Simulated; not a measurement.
# S2O8Mn2, PBE: a self-consistent calculation at fixed positions

Program: an electronic-structure code (development build), plane waves with its own PAW datasets. The cell is strained, with displaced atoms. It was generated, and needn't be a real material.

## Input

Lengths are in Å, energies in eV and positions fractional. Keys for the starting density, mixing and convergence are left out.

```yaml
crystal:
  lattice:
    - [2.659491, 4.080797, 0.060424]
    - [2.668386, -4.08662, -0.003722]
    - [-0.073722, -0.054596, -6.886545]
  atoms:
    - { symbol: S, position: [0.355564, 0.651215, 0.747803] }
    - { symbol: S, position: [0.648571, 0.361444, 0.255224] }
    - { symbol: O, position: [0.252557, 0.751408, 0.939141] }
    - { symbol: O, position: [0.753442, 0.241589, 0.446265] }
    - { symbol: O, position: [0.74502, 0.24397, 0.05501] }
    - { symbol: O, position: [0.230473, 0.747775, 0.562206] }
    - { symbol: Mn, position: [0.010529, 0.000168, 0.998562] }
    - { symbol: Mn, position: [0.990446, 0.987573, 0.50579] }
    - { symbol: O, position: [0.711982, 0.774325, 0.752242] }
    - { symbol: O, position: [0.275689, 0.219103, 0.24228] }
    - { symbol: O, position: [0.780567, 0.711493, 0.243812] }
    - { symbol: O, position: [0.215082, 0.27559, 0.747165] }
kpoints:
  mp_grid: { grid: [4, 4, 3], shift: [0.0, 0.5, 0.5] }
magnetization:
  spin_polarized: false
scf:
  occupations: { method: fermi_dirac, width: 0.0452 }
  lower_state_search: "off"
hamiltonian:
  pseudopotentials: { kind: paw }
  xc: pbe
basis:
  ecutwfc: 420
```

## Result

- Free energy: -14130.8709 eV per cell, -1177.5726 eV per atom (its zero depends on the PAW datasets)
- Energy extrapolated to zero smearing: -14130.7925 eV per cell
- Valence electrons: 90
- k-points at the start of the run: 24
- Spin: not polarised

Electrons near each atom are the smooth valence density's integral over a sphere (radii in Å: S 1.32, O 0.95, Mn 1.40). The spheres may overlap, only waves up to 11 Å⁻¹ are summed, and the values aren't ionic charges.

| Atom | Electrons |
|---|---|
| S 1 | 8.07 |
| S 2 | 7.80 |
| O 3 | 5.78 |
| O 4 | 5.75 |
| O 5 | 5.69 |
| O 6 | 5.81 |
| Mn 7 | 14.28 |
| Mn 8 | 14.35 |
| O 9 | 5.76 |
| O 10 | 5.69 |
| O 11 | 5.79 |
| O 12 | 5.68 |

Long-wave Fourier components of the smooth valence density, as its integral over the cell times exp(-iG·r), in electrons:

| h k l | d, Å | Re | Im |
|---|---|---|---|
| 0 0 1 | 6.885 | 0.30 | 1.11 |
| 0 1 0 | 4.467 | 20.2 | 1.01 |
| 1 0 0 | 4.457 | 20.7 | -0.06 |
| 1 -1 0 | 4.083 | 20.3 | -1.22 |
| 1 0 -1 | 3.787 | -12.8 | -1.91 |
| 0 1 -1 | 3.763 | 12.1 | -1.49 |
| 0 1 1 | 3.731 | -11.7 | -0.02 |
| 1 0 1 | 3.697 | 10.9 | -0.99 |
| 1 -1 -1 | 3.537 | 12.7 | -0.46 |
| 1 -1 1 | 3.488 | -11.9 | -0.40 |
| 0 0 2 | 3.442 | 11.9 | -1.52 |
| 1 0 -2 | 2.760 | 22.5 | 1.36 |
| 0 1 -2 | 2.739 | 22.5 | 0.63 |
| 0 1 2 | 2.715 | 22.0 | -0.23 |

This state isn't known to be the ground state.
